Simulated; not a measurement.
# K3Ni2O4, PBE: a self-consistent calculation at fixed positions

Program: an electronic-structure code (development build), plane waves with its own PAW datasets. The cell is a crystal's, with a point defect. It was generated, and needn't be a real material.

## Input

Lengths are in Å, energies in eV and positions fractional. Keys for the starting density, mixing and convergence are left out.

```yaml
crystal:
  lattice:
    - [0.005656, 7.920633, -0.002034]
    - [3.976764, 0.002828, -0.001359]
    - [1.992003, 1.983224, -6.441804]
  atoms:
    - { symbol: K, position: [0.328116, 0.661905, 0.685203] }
    - { symbol: K, position: [0.168621, 0.35766, 0.313566] }
    - { symbol: K, position: [0.672849, 0.35223, 0.305476] }
    - { symbol: Ni, position: [0.994719, 0.012867, 0.994034] }
    - { symbol: Ni, position: [0.501017, 0.004385, 0.99942] }
    - { symbol: O, position: [0.430818, 0.863221, 0.272684] }
    - { symbol: O, position: [0.931726, 0.863619, 0.262465] }
    - { symbol: O, position: [0.064471, 0.128216, 0.73151] }
    - { symbol: O, position: [0.567099, 0.138498, 0.738538] }
kpoints:
  mp_grid: { grid: [3, 5, 3], shift: [0.0, 0.5, 0.0] }
magnetization:
  spin_polarized: false
scf:
  occupations: { method: fermi_dirac }
  lower_state_search: "off"
hamiltonian:
  pseudopotentials: { kind: paw }
  xc: pbe
basis:
  ecutwfc: 420
```

## Result

- Free energy: -18560.2684 eV per cell, -2062.2520 eV per atom (its zero depends on the PAW datasets)
- Energy extrapolated to zero smearing: -18560.0186 eV per cell
- Valence electrons: 87
- k-points at the start of the run: 23
- Spin: not polarised

Electrons near each atom are the smooth valence density's integral over a sphere (radii in Å: K 1.40, Ni 1.38, O 0.95). The spheres may overlap, only waves up to 11 Å⁻¹ are summed, and the values aren't ionic charges.

| Atom | Electrons |
|---|---|
| K 1 | 7.85 |
| K 2 | 7.85 |
| K 3 | 7.84 |
| Ni 4 | 18.48 |
| Ni 5 | 18.43 |
| O 6 | 5.57 |
| O 7 | 5.54 |
| O 8 | 5.55 |
| O 9 | 5.55 |

Long-wave Fourier components of the smooth valence density, as its integral over the cell times exp(-iG·r), in electrons:

| h k l | d, Å | Re | Im |
|---|---|---|---|
| 1 0 0 | 7.570 | -3.48 | -6.11 |
| 0 0 1 | 6.441 | 22.4 | -6.45 |
| 1 0 1 | 5.824 | 7.18 | 0.98 |
| 1 0 -1 | 4.318 | -4.21 | 5.65 |
| 0 1 1 | 3.800 | 33.7 | 4.37 |
| 0 1 0 | 3.799 | 32.4 | -5.80 |
| 2 0 1 | 3.786 | 32.8 | 6.19 |
| 2 0 0 | 3.785 | 33.0 | -3.98 |
| 1 1 1 | 3.523 | -2.46 | 6.02 |
| 1 -1 0 | 3.518 | -3.21 | 6.16 |
| 1 0 2 | 3.338 | -1.35 | 5.55 |
| 1 1 0 | 3.284 | 5.82 | 0.23 |
| 1 -1 -1 | 3.283 | 5.22 | 0.56 |
| 0 0 2 | 3.220 | -2.07 | 4.83 |

This state isn't known to be the ground state.
